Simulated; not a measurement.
# Ga4O6, PBE with spin-orbit coupling: a self-consistent calculation at fixed positions

Program: an electronic-structure code (development build), plane waves with its own PAW datasets. The cell matches entry 1010583 of the Crystallography Open Database, at 1.025 times its volume per atom.

## Input

Lengths are in Å, energies in eV and positions fractional. Keys for the starting density, mixing and convergence are left out.

```yaml
crystal:
  lattice:
    - [2.329401, -1.594973, -4.120142]
    - [0.0, 2.823116, -4.120142]
    - [3.025126, 1.594973, 4.120142]
  atoms:
    - { symbol: Ga, position: [0.1, 0.1, 0.3] }
    - { symbol: Ga, position: [0.4, 0.4, 0.2] }
    - { symbol: Ga, position: [0.9, 0.9, 0.7] }
    - { symbol: Ga, position: [0.6, 0.6, 0.8] }
    - { symbol: O, position: [0.7, 0.8, 0.75] }
    - { symbol: O, position: [0.25, 0.7, 0.75] }
    - { symbol: O, position: [0.8, 0.25, 0.75] }
    - { symbol: O, position: [0.3, 0.2, 0.25] }
    - { symbol: O, position: [0.75, 0.3, 0.25] }
    - { symbol: O, position: [0.2, 0.75, 0.25] }
kpoints:
  mp_grid: { grid: [5, 5, 4], shift: [0.0, 0.0, 0.0] }
magnetization:
  noncollinear: true
  spin_orbit: true
scf:
  occupations: { method: fermi_dirac }
hamiltonian:
  pseudopotentials: { kind: paw_fr }
  xc: pbe
basis:
  ecutwfc: 420
```

## Result

- Free energy: -18508.9190 eV per cell, -1850.8919 eV per atom (its zero depends on the PAW datasets)
- Energy extrapolated to zero smearing: -18508.9190 eV per cell
- Valence electrons: 88
- k-points at the start of the run: 33
- Spin: spinor wavefunctions, with every site's spin moment under 0.01 μB

Electrons near each atom are the smooth valence density's integral over a sphere (radii in Å: Ga 1.40, O 0.95). The spheres may overlap, only waves up to 11 Å⁻¹ are summed, and the values aren't ionic charges.

| Atom | Electrons |
|---|---|
| Ga 1 | 17.36 |
| Ga 2 | 17.36 |
| Ga 3 | 17.36 |
| Ga 4 | 17.36 |
| O 5 | 6.40 |
| O 6 | 6.40 |
| O 7 | 6.40 |
| O 8 | 6.40 |
| O 9 | 6.40 |
| O 10 | 6.40 |

Long-wave Fourier components of the smooth valence density, as its integral over the cell times exp(-iG·r), in electrons:

| h k l | d, Å | Re | Im |
|---|---|---|---|
| 1 1 0 | 3.645 | 21.4 | 0.00 |
| 0 1 -1 | 3.645 | 21.4 | 0.00 |
| 1 0 -1 | 3.645 | 21.4 | 0.00 |
| 1 0 1 | 2.665 | -35.0 | 0.00 |
| 1 1 -2 | 2.665 | -35.0 | 0.00 |
| 0 1 1 | 2.665 | -35.0 | 0.00 |
| 1 2 -1 | 2.497 | 23.3 | 0.00 |
| 2 1 -1 | 2.497 | 23.3 | 0.00 |
| 1 -1 0 | 2.497 | 23.3 | 0.00 |
| 0 0 2 | 2.256 | -46.8 | 0.00 |
| 1 2 -2 | 2.185 | 8.51 | 0.00 |
| 2 1 0 | 2.185 | 8.51 | 0.00 |
| 1 2 0 | 2.185 | -8.51 | 0.00 |
| 1 -1 1 | 2.185 | -8.51 | 0.00 |

This state isn't known to be the ground state.
